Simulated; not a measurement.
# Tl4Zr2S6, r2SCAN: a self-consistent calculation at fixed positions

Program: an electronic-structure code (development build), plane waves with its own PAW datasets. The cell is a known structure type with other elements put in, at an estimated volume, with no exact symmetry. It was generated, and needn't be a real material.

## Input

Lengths are in Å, energies in eV and positions fractional. Keys for the starting density, mixing and convergence are left out.

```yaml
crystal:
  lattice:
    - [7.8744207, 0.03049779, 0.07138116]
    - [0.01450607, 3.73711118, -0.02652906]
    - [-1.23809276, -0.07693737, 10.21877761]
  atoms:
    - { symbol: Tl, position: [0.058835, 0.297635, 0.655561] }
    - { symbol: Tl, position: [0.934273, 0.732789, 0.333918] }
    - { symbol: Tl, position: [0.756122, 0.173327, 0.003527] }
    - { symbol: Tl, position: [0.259255, 0.744986, 0.972892] }
    - { symbol: Zr, position: [0.398173, 0.2705, 0.361115] }
    - { symbol: Zr, position: [0.588305, 0.768672, 0.658583] }
    - { symbol: S, position: [0.102148, 0.239215, 0.181677] }
    - { symbol: S, position: [0.849058, 0.657402, 0.816176] }
    - { symbol: S, position: [0.450335, 0.241138, 0.779479] }
    - { symbol: S, position: [0.522405, 0.7767, 0.212605] }
    - { symbol: S, position: [0.676473, 0.290772, 0.508736] }
    - { symbol: S, position: [0.298831, 0.717792, 0.47863] }
kpoints:
  mp_grid: { grid: [3, 5, 2], shift: [0.0, 0.0, 0.0] }
magnetization:
  spin_polarized: false
scf:
  occupations: { method: fermi_dirac }
  lower_state_search: "off"
hamiltonian:
  pseudopotentials: { kind: paw }
  xc: r2scan
basis:
  ecutwfc: 500
```

## Result

- Free energy: -59671.7726 eV per cell, -4972.6477 eV per atom (its zero depends on the PAW datasets)
- Energy extrapolated to zero smearing: -59671.7703 eV per cell
- Valence electrons: 112
- k-points at the start of the run: 16
- Spin: not polarised

Electrons near each atom are the smooth valence density's integral over a sphere (radii in Å: Tl 1.40, Zr 1.40, S 1.32). The spheres may overlap, only waves up to 11 Å⁻¹ are summed, and the values aren't ionic charges.

| Atom | Electrons |
|---|---|
| Tl 1 | 11.18 |
| Tl 2 | 11.21 |
| Tl 3 | 11.20 |
| Tl 4 | 11.15 |
| Zr 5 | 10.06 |
| Zr 6 | 9.97 |
| S 7 | 5.26 |
| S 8 | 5.37 |
| S 9 | 5.40 |
| S 10 | 5.30 |
| S 11 | 5.50 |
| S 12 | 5.63 |

Long-wave Fourier components of the smooth valence density, as the integral over the cell of the density times exp(-iG·r), in electrons:

| h k l | d, Å | Re | Im |
|---|---|---|---|
| 0 0 1 | 10.229 | -6.07 | 1.72 |
| 1 0 0 | 7.826 | -3.10 | -0.27 |
| 1 0 -1 | 6.578 | 8.17 | 3.77 |
| 1 0 1 | 5.907 | -1.64 | -0.43 |
| 0 0 2 | 5.114 | -0.01 | 3.18 |
| 1 0 -2 | 4.517 | -6.80 | 0.33 |
| 1 0 2 | 4.079 | 0.36 | -2.27 |
| 2 0 0 | 3.913 | 1.72 | 2.92 |
| 2 0 -1 | 3.798 | -31.7 | 3.76 |
| 0 1 0 | 3.737 | -2.40 | 0.70 |
| 2 0 1 | 3.526 | -7.67 | -0.59 |
| 0 1 -1 | 3.526 | 4.02 | 3.80 |
| 0 1 1 | 3.494 | 8.81 | -0.57 |
| 0 0 3 | 3.410 | 26.3 | 1.28 |

This state isn't known to be the ground state.
